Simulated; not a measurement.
# Pt2Be4, PBE with spin-orbit coupling: a self-consistent calculation at fixed positions

Program: an electronic-structure code (development build), plane waves with its own PAW datasets. The cell is a known structure type with other elements put in, then strained and with its atoms displaced. It was generated, and needn't be a real material.

## Input

Lengths are in Å, energies in eV and positions fractional. Keys for the starting density, mixing and convergence are left out.

```yaml
crystal:
  lattice:
    - [-0.003849, 3.038506, 3.047039]
    - [3.039629, -0.00079, 3.043981]
    - [3.041781, 3.0376, -0.002943]
  atoms:
    - { symbol: Pt, position: [0.002814, 0.006409, 0.012897] }
    - { symbol: Pt, position: [0.265739, 0.240485, 0.229533] }
    - { symbol: Be, position: [0.617854, 0.608005, 0.619749] }
    - { symbol: Be, position: [0.13333, 0.627903, 0.59867] }
    - { symbol: Be, position: [0.604922, 0.619112, 0.132221] }
    - { symbol: Be, position: [0.620993, 0.112069, 0.615839] }
kpoints:
  mp_grid: { grid: [5, 5, 5], shift: [0.5, 0.0, 0.5] }
magnetization:
  noncollinear: true
  spin_orbit: true
scf:
  occupations: { method: gaussian, width: 0.0248 }
hamiltonian:
  pseudopotentials: { kind: paw_fr }
  xc: pbe
basis:
  ecutwfc: 420
```

## Result

- Free energy: -25488.3848 eV per cell, -4248.0641 eV per atom (its zero depends on the PAW datasets)
- Energy extrapolated to zero smearing: -25488.3844 eV per cell
- Valence electrons: 44
- k-points at the start of the run: 63
- Spin: spinor wavefunctions, with every site's spin moment under 0.01 μB

Electrons near each atom are the smooth valence density's integral over a sphere (radii in Å: Pt 1.40, Be 1.31). The spheres may overlap, only waves up to 11 Å⁻¹ are summed, and the values aren't ionic charges.

| Atom | Electrons |
|---|---|
| Pt 1 | 17.44 |
| Pt 2 | 17.44 |
| Be 3 | 2.58 |
| Be 4 | 2.64 |
| Be 5 | 2.68 |
| Be 6 | 2.65 |

Long-wave Fourier components of the smooth valence density, as its integral over the cell times exp(-iG·r), in electrons:

| h k l | d, Å | Re | Im |
|---|---|---|---|
| 1 0 0 | 3.516 | 9.67 | -11.4 |
| 0 0 1 | 3.515 | 12.4 | -12.2 |
| 0 1 0 | 3.512 | 11.8 | -11.6 |
| 1 1 1 | 3.510 | 9.96 | 9.16 |
| 1 1 0 | 3.047 | 0.20 | -0.19 |
| 0 1 1 | 3.043 | 0.24 | -3.38 |
| 1 0 1 | 3.038 | -0.06 | -1.41 |
| 1 0 -1 | 2.155 | 14.2 | -1.16 |
| 2 1 1 | 2.152 | 14.3 | -1.15 |
| 0 1 -1 | 2.151 | 14.3 | -0.24 |
| 1 2 1 | 2.151 | 14.2 | -0.26 |
| 1 -1 0 | 2.151 | 14.3 | -0.95 |
| 1 1 2 | 2.149 | 14.0 | 0.03 |
| 2 1 0 | 1.838 | 6.07 | 4.92 |

This state isn't known to be the ground state.
